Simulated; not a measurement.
# K3Br3, r2SCAN: a self-consistent calculation at fixed positions

Program: an electronic-structure code (development build), plane waves with its own PAW datasets. The cell is a known structure type with other elements put in, at an estimated volume, with no exact symmetry. It was generated, and needn't be a real material.

## Input

Lengths are in Å, energies in eV and positions fractional. Keys for the starting density, mixing and convergence are left out.

```yaml
crystal:
  lattice:
    - [2.35723241, 4.01643302, -0.01860372]
    - [-4.65688393, -0.0332561, 0.0558012]
    - [-0.15333716, 0.02949874, 12.48535083]
  atoms:
    - { symbol: K, position: [0.98839, 0.96074, 0.43727] }
    - { symbol: K, position: [0.948488, 0.983783, 0.768278] }
    - { symbol: K, position: [0.002517, 0.008472, 0.085396] }
    - { symbol: Br, position: [0.642304, 0.263267, 0.606923] }
    - { symbol: Br, position: [0.709721, 0.297973, 0.936411] }
    - { symbol: Br, position: [0.643213, 0.313581, 0.262734] }
kpoints:
  mp_grid: { grid: [5, 5, 2], shift: [0.5, 0.0, 0.5] }
magnetization:
  spin_polarized: false
scf:
  occupations: { method: fermi_dirac }
  lower_state_search: "off"
hamiltonian:
  pseudopotentials: { kind: paw }
  xc: r2scan
basis:
  ecutwfc: 500
```

## Result

- Free energy: -13017.3891 eV per cell, -2169.5649 eV per atom (its zero depends on the PAW datasets)
- Energy extrapolated to zero smearing: -13017.3891 eV per cell
- Valence electrons: 48
- k-points at the start of the run: 25
- Spin: not polarised

Electrons near each atom are the smooth valence density's integral over a sphere (radii in Å: K 1.40, Br 1.40). The spheres may overlap, only waves up to 11 Å⁻¹ are summed, and the values aren't ionic charges.

| Atom | Electrons |
|---|---|
| K 1 | 7.80 |
| K 2 | 7.82 |
| K 3 | 7.82 |
| Br 4 | 6.12 |
| Br 5 | 6.13 |
| Br 6 | 6.10 |

Long-wave Fourier components of the smooth valence density, as its integral over the cell times exp(-iG·r), in electrons:

| h k l | d, Å | Re | Im |
|---|---|---|---|
| 0 0 1 | 12.482 | 0.83 | 0.90 |
| 0 0 2 | 6.241 | 1.13 | -0.16 |
| 0 0 3 | 4.161 | -0.02 | -5.20 |
| 1 -1 0 | 4.049 | 9.31 | -8.86 |
| 1 0 0 | 3.999 | 11.7 | 13.5 |
| 0 1 0 | 3.999 | 15.0 | -10.9 |
| 1 -1 -1 | 3.873 | 2.26 | 2.68 |
| 0 1 1 | 3.834 | -0.17 | -0.11 |
| 1 -1 1 | 3.831 | -3.00 | 1.04 |
| 1 0 1 | 3.814 | -0.55 | 1.50 |
| 1 0 -1 | 3.803 | 3.73 | -0.20 |
| 0 1 -1 | 3.782 | -0.37 | -3.23 |
| 1 -1 -2 | 3.426 | 0.18 | -0.85 |
| 0 1 2 | 3.403 | -0.20 | -0.18 |

This state isn't known to be the ground state.
